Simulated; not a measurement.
# O6TaYBa2, PBE: a self-consistent calculation at fixed positions

Program: an electronic-structure code (development build), plane waves with its own PAW datasets. The cell matches entry 7117504 of the Crystallography Open Database, at 1.006 times its volume per atom.

## Input

Lengths are in Å, energies in eV and positions fractional. Keys for the starting density, mixing and convergence are left out.

```yaml
crystal:
  lattice:
    - [0.0, 5.89699, 0.0]
    - [5.89699, 0.0, 0.0]
    - [2.948495, 2.948495, -4.182132]
  atoms:
    - { symbol: O, position: [0.278, 0.242, 0.0] }
    - { symbol: O, position: [0.242, 0.722, 0.0] }
    - { symbol: O, position: [0.722, 0.758, 0.0] }
    - { symbol: O, position: [0.758, 0.278, 0.0] }
    - { symbol: Ta, position: [0.5, 0.5, 0.0] }
    - { symbol: O, position: [0.269, 0.269, 0.462] }
    - { symbol: O, position: [0.731, 0.731, 0.538] }
    - { symbol: "Y", position: [0.0, 0.0, 0.0] }
    - { symbol: Ba, position: [0.75, 0.25, 0.5] }
    - { symbol: Ba, position: [0.25, 0.75, 0.5] }
kpoints:
  mp_grid: { grid: [4, 4, 4], shift: [0.0, 0.0, 0.5] }
magnetization:
  spin_polarized: false
scf:
  occupations: { method: methfessel_paxton, width: 0.0694 }
  lower_state_search: "off"
hamiltonian:
  pseudopotentials: { kind: paw }
  xc: pbe
basis:
  ecutwfc: 420
```

## Result

- Free energy: -29101.2532 eV per cell, -2910.1253 eV per atom (its zero depends on the PAW datasets)
- Energy extrapolated to zero smearing: -29101.2532 eV per cell
- Valence electrons: 80
- k-points at the start of the run: 12
- Spin: not polarised

Electrons near each atom are the smooth valence density's integral over a sphere (radii in Å: O 0.95, Ta 1.40, Y 1.40, Ba 1.40). The spheres may overlap, only waves up to 11 Å⁻¹ are summed, and the values aren't ionic charges.

| Atom | Electrons |
|---|---|
| O 1 | 5.75 |
| O 2 | 5.75 |
| O 3 | 5.75 |
| O 4 | 5.75 |
| Ta 5 | 12.03 |
| O 6 | 5.76 |
| O 7 | 5.76 |
| Y 8 | 9.31 |
| Ba 9 | 7.39 |
| Ba 10 | 7.39 |

Long-wave Fourier components of the smooth valence density, as its integral over the cell times exp(-iG·r), in electrons:

| h k l | d, Å | Re | Im |
|---|---|---|---|
| 0 1 0 | 4.820 | -4.27 | 0.00 |
| 0 1 1 | 4.820 | -4.27 | 0.00 |
| 1 0 0 | 4.820 | -4.27 | 0.00 |
| 1 0 1 | 4.820 | -4.27 | 0.00 |
| 0 0 1 | 4.182 | 15.8 | 0.00 |
| 1 1 1 | 4.170 | 15.2 | 0.00 |
| 1 -1 0 | 4.170 | 15.2 | 0.00 |
| 1 1 0 | 2.953 | 9.27 | 0.00 |
| 1 1 2 | 2.953 | 9.27 | 0.00 |
| 1 -1 1 | 2.953 | 9.27 | 0.00 |
| 1 -1 -1 | 2.953 | 9.27 | 0.00 |
| 0 2 1 | 2.949 | 9.74 | 0.00 |
| 2 0 1 | 2.949 | 9.74 | 0.00 |
| 0 1 2 | 2.521 | 0.96 | 0.00 |

This state isn't known to be the ground state.
